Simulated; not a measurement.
# CdNa4P2, HSE06: a self-consistent calculation at fixed positions

Program: an electronic-structure code (development build), plane waves with its own PAW datasets. The cell is strained, with displaced atoms. It was generated, and needn't be a real material.

## Input

Lengths are in Å, energies in eV and positions fractional. Keys for the starting density, mixing and convergence are left out.

```yaml
crystal:
  lattice:
    - [2.962089, 4.708674, -0.132832]
    - [-2.842829, 4.639819, -0.085699]
    - [-2.957208, 1.32389, 8.749229]
  atoms:
    - { symbol: Cd, position: [0.016338, 0.013059, 0.028295] }
    - { symbol: Na, position: [0.456179, 0.139594, 0.209472] }
    - { symbol: Na, position: [0.633379, 0.759322, 0.822819] }
    - { symbol: P, position: [0.131571, 0.752901, 0.257548] }
    - { symbol: P, position: [0.859801, 0.161751, 0.762227] }
    - { symbol: Na, position: [0.205667, 0.616169, 0.610942] }
    - { symbol: Na, position: [0.75428, 0.444817, 0.402713] }
kpoints:
  mp_grid: { grid: [2, 3, 1], shift: [0, 0, 0] }
magnetization:
  spin_polarized: false
scf:
  occupations: { method: fermi_dirac }
hamiltonian:
  pseudopotentials: { kind: paw }
  xc: hse06
basis:
  ecutwfc: 420
```

## Result

The hybrid ran on the mesh above. Its free energy and density were then corrected to a 4×4×2 mesh, by adding the change that a PBE run showed between the two meshes.

- Free energy: -15717.2982 eV per cell, -2245.3283 eV per atom (its zero depends on the PAW datasets)
- Valence electrons: 66
- k-points at the start of the run: 4
- Spin: not polarised

Electrons near each atom are the smooth valence density's integral over a sphere (radii in Å: Cd 1.40, Na 1.40, P 1.39). The spheres may overlap, only waves up to 11 Å⁻¹ are summed, and the values aren't ionic charges.

| Atom | Electrons |
|---|---|
| Cd 1 | 19.16 |
| Na 2 | 8.16 |
| Na 3 | 8.18 |
| P 4 | 4.71 |
| P 5 | 4.35 |
| Na 6 | 8.14 |
| Na 7 | 8.15 |

Long-wave Fourier components of the smooth valence density, as its integral over the cell times exp(-iG·r), in electrons:

| h k l | d, Å | Re | Im |
|---|---|---|---|
| 0 0 1 | 8.754 | 11.2 | -3.29 |
| 1 0 0 | 4.862 | 11.4 | 2.29 |
| 0 1 1 | 4.786 | 17.5 | -6.67 |
| 1 0 -1 | 4.719 | 14.3 | -0.61 |
| 1 1 0 | 4.634 | 16.0 | -2.02 |
| 0 1 0 | 4.588 | 10.8 | 3.39 |
| 0 0 2 | 4.377 | 1.10 | -2.84 |
| 1 1 1 | 4.337 | 9.15 | -3.95 |
| 1 0 1 | 3.899 | 6.83 | 0.71 |
| 0 1 2 | 3.895 | 3.56 | -9.30 |
| 1 1 -1 | 3.890 | 5.07 | -2.59 |
| 1 0 -2 | 3.686 | 39.2 | 5.17 |
| 0 1 -1 | 3.593 | 37.0 | 3.53 |
| 1 1 2 | 3.413 | 35.7 | -12.6 |

This state isn't known to be the ground state.
